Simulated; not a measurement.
# Au3Tl3Ir3CdN2Br2, PBE: a self-consistent calculation at fixed positions

Program: an electronic-structure code (development build), plane waves with its own PAW datasets. The cell is a stack of two films. It was generated, and needn't be a real material.

## Input

Lengths are in Å, energies in eV and positions fractional. Keys for the starting density, mixing and convergence are left out.

```yaml
crystal:
  lattice:
    - [3.849384, 0.027098, 0.060644]
    - [0.047391, 6.65667, 0.138797]
    - [0.206198, 0.269851, 12.979508]
  atoms:
    - { symbol: Au, position: [0.656474, 0.361971, 0.191496] }
    - { symbol: Au, position: [0.136902, 0.841198, 0.008394] }
    - { symbol: Au, position: [0.116196, 0.839863, 0.353762] }
    - { symbol: Tl, position: [0.174981, 0.616118, 0.179758] }
    - { symbol: Tl, position: [0.139424, 0.221186, 0.069705] }
    - { symbol: Tl, position: [0.118267, 0.220098, 0.314317] }
    - { symbol: Ir, position: [0.666572, 0.916425, 0.187454] }
    - { symbol: Ir, position: [0.651039, 0.559763, 0.387915] }
    - { symbol: Ir, position: [0.641057, 0.063861, 0.48175] }
    - { symbol: Cd, position: [0.590748, 0.448831, 0.742729] }
    - { symbol: "N", position: [0.582875, 0.707137, 0.630707] }
    - { symbol: "N", position: [0.58359, 0.199509, 0.860203] }
    - { symbol: Br, position: [0.101185, 0.67419, 0.841225] }
    - { symbol: Br, position: [0.129194, 0.210685, 0.642957] }
kpoints:
  mp_grid: { grid: [5, 3, 2], shift: [0.5, 0.5, 0.5] }
magnetization:
  spin_polarized: false
scf:
  occupations: { method: fermi_dirac }
  lower_state_search: "off"
hamiltonian:
  pseudopotentials: { kind: paw }
  xc: pbe
basis:
  ecutwfc: 420
```

## Result

- Free energy: -124155.1072 eV per cell, -8868.2219 eV per atom (its zero depends on the PAW datasets)
- Energy extrapolated to zero smearing: -124154.7932 eV per cell
- Valence electrons: 191
- k-points at the start of the run: 15
- Spin: not polarised

Electrons near each atom are the smooth valence density's integral over a sphere (radii in Å: Au 1.40, Tl 1.40, Ir 1.40, Cd 1.40, N 1.02, Br 1.40). The spheres may overlap, only waves up to 11 Å⁻¹ are summed, and the values aren't ionic charges.

| Atom | Electrons |
|---|---|
| Au 1 | 18.24 |
| Au 2 | 17.82 |
| Au 3 | 17.95 |
| Tl 4 | 11.64 |
| Tl 5 | 11.37 |
| Tl 6 | 11.49 |
| Ir 7 | 15.71 |
| Ir 8 | 15.54 |
| Ir 9 | 15.35 |
| Cd 10 | 18.76 |
| N 11 | 4.21 |
| N 12 | 4.24 |
| Br 13 | 6.10 |
| Br 14 | 5.93 |

Long-wave Fourier components of the smooth valence density, as its integral over the cell times exp(-iG·r), in electrons:

| h k l | d, Å | Re | Im |
|---|---|---|---|
| 0 0 1 | 12.966 | 1.32 | -50.9 |
| 0 1 0 | 6.652 | -2.11 | 2.40 |
| 0 0 2 | 6.483 | -24.2 | -0.30 |
| 0 1 1 | 6.020 | 7.24 | -11.6 |
| 0 1 -1 | 5.822 | -8.22 | 18.3 |
| 0 1 2 | 4.742 | 21.7 | 12.5 |
| 0 1 -2 | 4.550 | 49.2 | 8.01 |
| 0 0 3 | 4.322 | 1.11 | -23.9 |
| 1 0 0 | 3.848 | -6.91 | 8.27 |
| 1 0 1 | 3.720 | 13.2 | -34.9 |
| 0 1 3 | 3.695 | 3.51 | 29.2 |
| 1 0 -1 | 3.658 | 16.8 | -4.64 |
| 0 1 -3 | 3.558 | 3.10 | 2.66 |
| 1 0 2 | 3.355 | 19.7 | -7.06 |

This state isn't known to be the ground state.
